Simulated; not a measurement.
# AgSbCl2, BLYP: a self-consistent calculation at fixed positions

Program: an electronic-structure code (development build), plane waves with its own PAW datasets. The cell is a known structure type with other elements put in, then strained and with its atoms displaced. It was generated, and needn't be a real material.

## Input

Lengths are in Å, energies in eV and positions fractional. Keys for the starting density, mixing and convergence are left out.

```yaml
crystal:
  lattice:
    - [-0.006116, 3.744161, 3.751641]
    - [3.758724, -0.013065, 3.75859]
    - [3.734495, 3.726881, 0.011163]
  atoms:
    - { symbol: Ag, position: [0.695331, 0.759387, 0.718266] }
    - { symbol: Sb, position: [0.074057, 0.979684, 0.963499] }
    - { symbol: Cl, position: [0.339332, 0.165447, 0.212516] }
    - { symbol: Cl, position: [0.577224, 0.434814, 0.484063] }
kpoints:
  mp_grid: { grid: [4, 4, 4], shift: [0.0, 0.5, 0.5] }
magnetization:
  spin_polarized: false
scf:
  occupations: { method: fermi_dirac, width: 0.0336 }
  lower_state_search: "off"
hamiltonian:
  pseudopotentials: { kind: paw }
  xc: blyp
basis:
  ecutwfc: 420
```

## Result

- Free energy: -16275.5848 eV per cell, -4068.8962 eV per atom (its zero depends on the PAW datasets)
- Energy extrapolated to zero smearing: -16275.5800 eV per cell
- Valence electrons: 48
- k-points at the start of the run: 32
- Spin: not polarised

Electrons near each atom are the smooth valence density's integral over a sphere (radii in Å: Ag 1.40, Sb 1.40, Cl 1.28). The spheres may overlap, only waves up to 11 Å⁻¹ are summed, and the values aren't ionic charges.

| Atom | Electrons |
|---|---|
| Ag 1 | 17.86 |
| Sb 2 | 12.72 |
| Cl 3 | 6.09 |
| Cl 4 | 6.10 |

Long-wave Fourier components of the smooth valence density, as its integral over the cell times exp(-iG·r), in electrons:

| h k l | d, Å | Re | Im |
|---|---|---|---|
| 0 1 0 | 4.344 | 9.73 | 10.3 |
| 1 0 0 | 4.333 | -2.54 | 7.57 |
| 1 1 1 | 4.324 | 12.1 | -9.95 |
| 0 0 1 | 4.306 | 3.86 | 12.1 |
| 0 1 1 | 3.749 | -3.97 | 0.66 |
| 1 1 0 | 3.749 | -4.14 | -7.71 |
| 1 0 1 | 3.742 | -2.45 | -10.1 |
| 1 -1 0 | 2.659 | 20.1 | -4.61 |
| 1 2 1 | 2.658 | 23.2 | 8.07 |
| 2 1 1 | 2.650 | 19.6 | 1.89 |
| 0 1 -1 | 2.647 | 24.3 | -2.00 |
| 1 0 -1 | 2.645 | 21.7 | -6.94 |
| 1 1 2 | 2.638 | 22.1 | 9.74 |
| 0 2 1 | 2.268 | 3.56 | -7.74 |

This state isn't known to be the ground state.
